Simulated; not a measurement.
# SbMnS6, r2SCAN: a self-consistent calculation at fixed positions

Program: an electronic-structure code (development build), plane waves with its own PAW datasets. The cell is a known structure type with other elements put in, at an estimated volume. It was generated, and needn't be a real material.

## Input

Lengths are in Å, energies in eV and positions fractional. Keys for the starting density, mixing and convergence are left out.

```yaml
crystal:
  lattice:
    - [3.207766, 5.556004, 0.0]
    - [-3.207766, 5.556004, 0.0]
    - [0.0, -3.704003, 5.587797]
  atoms:
    - { symbol: Sb, position: [0.0, 0.0, 0.0] }
    - { symbol: Mn, position: [0.5, 0.5, 0.5] }
    - { symbol: S, position: [0.421, 0.809, 0.249] }
    - { symbol: S, position: [0.019, 0.421, 0.249] }
    - { symbol: S, position: [0.809, 0.019, 0.249] }
    - { symbol: S, position: [0.579, 0.191, 0.751] }
    - { symbol: S, position: [0.981, 0.579, 0.751] }
    - { symbol: S, position: [0.191, 0.981, 0.751] }
kpoints:
  mp_grid: { grid: [4, 4, 3], shift: [0.0, 0.0, 0.5] }
magnetization:
  spin_polarized: false
scf:
  occupations: { method: fermi_dirac, width: 0.0178 }
  lower_state_search: "off"
hamiltonian:
  pseudopotentials: { kind: paw }
  xc: r2scan
basis:
  ecutwfc: 500
```

## Result

- Free energy: -15829.7630 eV per cell, -1978.7204 eV per atom (its zero depends on the PAW datasets)
- Energy extrapolated to zero smearing: -15829.7543 eV per cell
- Valence electrons: 66
- k-points at the start of the run: 26
- Spin: not polarised

Electrons near each atom are the smooth valence density's integral over a sphere (radii in Å: Sb 1.40, Mn 1.40, S 1.32). The spheres may overlap, only waves up to 11 Å⁻¹ are summed, and the values aren't ionic charges.

| Atom | Electrons |
|---|---|
| Sb 1 | 13.35 |
| Mn 2 | 13.57 |
| S 3 | 5.06 |
| S 4 | 5.06 |
| S 5 | 5.06 |
| S 6 | 5.06 |
| S 7 | 5.06 |
| S 8 | 5.06 |

Long-wave Fourier components of the smooth valence density, as its integral over the cell times exp(-iG·r), in electrons:

| h k l | d, Å | Re | Im |
|---|---|---|---|
| 0 0 1 | 5.588 | -0.56 | 0.00 |
| 0 1 0 | 5.274 | 3.48 | 0.00 |
| 1 0 0 | 5.274 | 3.48 | 0.00 |
| 1 1 -1 | 5.274 | 3.47 | 0.00 |
| 1 1 0 | 4.631 | 21.0 | 0.00 |
| 0 1 -1 | 4.631 | 21.0 | 0.00 |
| 1 0 -1 | 4.631 | 21.0 | 0.00 |
| 0 1 1 | 3.346 | 22.4 | 0.00 |
| 1 0 1 | 3.346 | 22.4 | 0.00 |
| 1 1 -2 | 3.346 | 22.4 | 0.00 |
| 1 2 -1 | 3.208 | 12.4 | 0.00 |
| 1 -1 0 | 3.208 | 12.4 | 0.00 |
| 2 1 -1 | 3.208 | 12.4 | 0.00 |
| 0 1 -2 | 2.870 | -3.89 | 0.00 |

This state isn't known to be the ground state.
